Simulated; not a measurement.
# Sn2Hf2Co2, PBE: a self-consistent calculation at fixed positions

Program: an electronic-structure code (development build), plane waves with its own PAW datasets. The cell is a known structure type with other elements put in, then strained and with its atoms displaced. It was generated, and needn't be a real material.

## Input

Lengths are in Å, energies in eV and positions fractional. Keys for the starting density, mixing and convergence are left out.

```yaml
crystal:
  lattice:
    - [2.112168, 3.65094, -0.008509]
    - [-2.088798, 3.637447, -0.007967]
    - [-0.001135, -0.019926, 8.780421]
  atoms:
    - { symbol: Sn, position: [0.314182, 0.334131, 0.25152] }
    - { symbol: Sn, position: [0.5898, 0.664316, 0.741096] }
    - { symbol: Hf, position: [0.034669, 0.991281, 0.024702] }
    - { symbol: Hf, position: [0.003064, 0.03602, 0.500972] }
    - { symbol: Co, position: [0.3462, 0.324115, 0.738997] }
    - { symbol: Co, position: [0.676898, 0.643239, 0.249472] }
kpoints:
  mp_grid: { grid: [5, 5, 2], shift: [0.0, 0.0, 0.5] }
magnetization:
  spin_polarized: false
scf:
  occupations: { method: fermi_dirac }
  lower_state_search: "off"
hamiltonian:
  pseudopotentials: { kind: paw }
  xc: pbe
basis:
  ecutwfc: 420
```

## Result

- Free energy: -53740.9897 eV per cell, -8956.8316 eV per atom (its zero depends on the PAW datasets)
- Energy extrapolated to zero smearing: -53740.8743 eV per cell
- Valence electrons: 114
- k-points at the start of the run: 25
- Spin: not polarised

Electrons near each atom are the smooth valence density's integral over a sphere (radii in Å: Sn 1.40, Hf 1.40, Co 1.39). The spheres may overlap, only waves up to 11 Å⁻¹ are summed, and the values aren't ionic charges.

| Atom | Electrons |
|---|---|
| Sn 1 | 12.58 |
| Sn 2 | 12.65 |
| Hf 3 | 23.55 |
| Hf 4 | 23.58 |
| Co 5 | 16.87 |
| Co 6 | 16.80 |

Long-wave Fourier components of the smooth valence density, as its integral over the cell times exp(-iG·r), in electrons:

| h k l | d, Å | Re | Im |
|---|---|---|---|
| 0 0 1 | 8.780 | -2.23 | -3.70 |
| 0 0 2 | 4.390 | -9.39 | -9.81 |
| 1 0 0 | 3.650 | 12.4 | -7.21 |
| 1 1 0 | 3.644 | 19.3 | -10.1 |
| 0 1 0 | 3.630 | 13.6 | -4.86 |
| 1 0 -1 | 3.373 | -9.04 | 5.45 |
| 1 1 -1 | 3.371 | 8.71 | -0.61 |
| 1 0 1 | 3.367 | 9.64 | -11.4 |
| 1 1 1 | 3.360 | -7.59 | 2.82 |
| 0 1 -1 | 3.357 | -6.28 | 6.16 |
| 0 1 1 | 3.352 | 8.07 | 5.19 |
| 0 0 3 | 2.927 | 2.19 | -6.96 |
| 1 1 -2 | 2.810 | 47.6 | -0.29 |
| 1 0 -2 | 2.810 | 55.3 | 1.74 |

This state isn't known to be the ground state.
